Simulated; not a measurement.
# Se2NaNi2, r2SCAN with spin-orbit coupling: a self-consistent calculation at fixed positions

Program: an electronic-structure code (development build), plane waves with its own PAW datasets. The cell is a known structure type with other elements put in, at an estimated volume. It was generated, and needn't be a real material.

## Input

Lengths are in Å, energies in eV and positions fractional. Keys for the starting density, mixing and convergence are left out.

```yaml
crystal:
  lattice:
    - [0.0, 3.686858, 0.0]
    - [3.686858, 0.0, 0.0]
    - [1.843429, 1.843429, -6.238289]
  atoms:
    - { symbol: Se, position: [0.36, 0.36, 0.28] }
    - { symbol: Se, position: [0.64, 0.64, 0.72] }
    - { symbol: Na, position: [0.0, 0.0, 0.0] }
    - { symbol: Ni, position: [0.75, 0.25, 0.5] }
    - { symbol: Ni, position: [0.25, 0.75, 0.5] }
kpoints:
  mp_grid: { grid: [5, 5, 3], shift: [0.5, 0.5, 0.0] }
magnetization:
  noncollinear: true
  spin_orbit: true
scf:
  occupations: { method: fermi_dirac }
hamiltonian:
  pseudopotentials: { kind: paw_fr }
  xc: r2scan
basis:
  ecutwfc: 500
```

## Result

- Free energy: -24128.2231 eV per cell, -4825.6446 eV per atom (its zero depends on the PAW datasets)
- Energy extrapolated to zero smearing: -24128.1493 eV per cell
- Valence electrons: 77
- k-points at the start of the run: 24
- Spin: spinor wavefunctions, with every site's spin moment under 0.01 μB

Electrons near each atom are the smooth valence density's integral over a sphere (radii in Å: Se 1.40, Na 1.40, Ni 1.38). The spheres may overlap, only waves up to 11 Å⁻¹ are summed, and the values aren't ionic charges.

| Atom | Electrons |
|---|---|
| Se 1 | 15.40 |
| Se 2 | 15.40 |
| Na 3 | 8.19 |
| Ni 4 | 18.15 |
| Ni 5 | 18.15 |

Long-wave Fourier components of the smooth valence density, as its integral over the cell times exp(-iG·r), in electrons:

| h k l | d, Å | Re | Im |
|---|---|---|---|
| 0 0 1 | 6.238 | -30.8 | 0.00 |
| 0 1 0 | 3.536 | -8.25 | 0.00 |
| 0 1 1 | 3.536 | -8.25 | 0.00 |
| 1 0 0 | 3.536 | -8.25 | 0.00 |
| 1 0 1 | 3.536 | -8.25 | 0.00 |
| 0 0 2 | 3.119 | 13.7 | 0.00 |
| 0 1 2 | 2.759 | 24.3 | 0.00 |
| 0 1 -1 | 2.759 | 24.4 | 0.00 |
| 1 0 2 | 2.759 | 24.3 | 0.00 |
| 1 0 -1 | 2.759 | 24.4 | 0.00 |
| 1 1 1 | 2.607 | 0.65 | 0.00 |
| 1 -1 0 | 2.607 | 0.65 | 0.00 |
| 1 1 0 | 2.405 | 26.7 | 0.00 |
| 1 1 2 | 2.405 | 26.7 | 0.00 |

A later search on this cell and these settings reached a state 2.1 meV per atom lower, so the state above isn't the ground state.
